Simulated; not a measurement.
# Th, a composed functional: a self-consistent calculation at fixed positions

Program: an electronic-structure code (development build), plane waves with its own PAW datasets. The cell is a known structure type with other elements put in, then strained and with its atoms displaced. It was generated, and needn't be a real material.

## Input

Lengths are in Å, energies in eV and positions fractional. Keys for the starting density, mixing and convergence are left out.

```yaml
crystal:
  lattice:
    - [-2.067582, 1.95463, 2.146282]
    - [1.947442, -2.062479, 2.133991]
    - [2.203835, 2.198732, -2.254131]
  atoms:
    - { symbol: Th, position: [0.023979, 0.009695, 0.028655] }
kpoints:
  mp_grid: { grid: [6, 6, 6], shift: [0.5, 0.0, 0.0] }
magnetization:
  spin_polarized: false
scf:
  occupations: { method: fermi_dirac }
  lower_state_search: "off"
hamiltonian:
  pseudopotentials: { kind: paw }
  xc:
    exchange: { pbe: { weight: 1.0, kappa: 1.256, mu: 0.1836 } }
    correlation: { pbe: { weight: 1.0, beta: 0.076 } }
basis:
  ecutwfc: 420
```

## Result

- Free energy: -13164.6996 eV per cell, -13164.6996 eV per atom (its zero depends on the PAW datasets)
- Energy extrapolated to zero smearing: -13164.6678 eV per cell
- Valence electrons: 12
- k-points at the start of the run: 108
- Spin: not polarised

Electrons near each atom are the smooth valence density's integral over a sphere (radii in Å: Th 1.40). The spheres may overlap, only waves up to 11 Å⁻¹ are summed, and the values aren't ionic charges.

| Atom | Electrons |
|---|---|
| Th 1 | 8.52 |

Long-wave Fourier components of the smooth valence density, as its integral over the cell times exp(-iG·r), in electrons:

| h k l | d, Å | Re | Im |
|---|---|---|---|
| 1 0 -1 | 3.057 | 3.87 | 0.11 |
| 0 1 -1 | 3.048 | 3.80 | 0.46 |
| 0 0 1 | 3.026 | 3.74 | -0.68 |
| 1 0 0 | 2.905 | 3.42 | -0.52 |
| 0 1 0 | 2.895 | 3.42 | -0.21 |
| 1 -1 0 | 2.840 | 3.26 | -0.29 |
| 1 1 -1 | 2.136 | 1.42 | -0.04 |
| 1 -1 1 | 2.071 | 1.21 | -0.33 |
| 1 -1 -1 | 2.070 | 1.25 | 0.11 |
| 1 1 -2 | 1.810 | 0.53 | 0.08 |
| 1 0 -2 | 1.785 | 0.46 | 0.10 |
| 0 1 -2 | 1.784 | 0.44 | 0.14 |
| 2 0 -1 | 1.710 | 0.28 | -0.03 |
| 0 2 -1 | 1.703 | 0.28 | 0.02 |

This state isn't known to be the ground state.
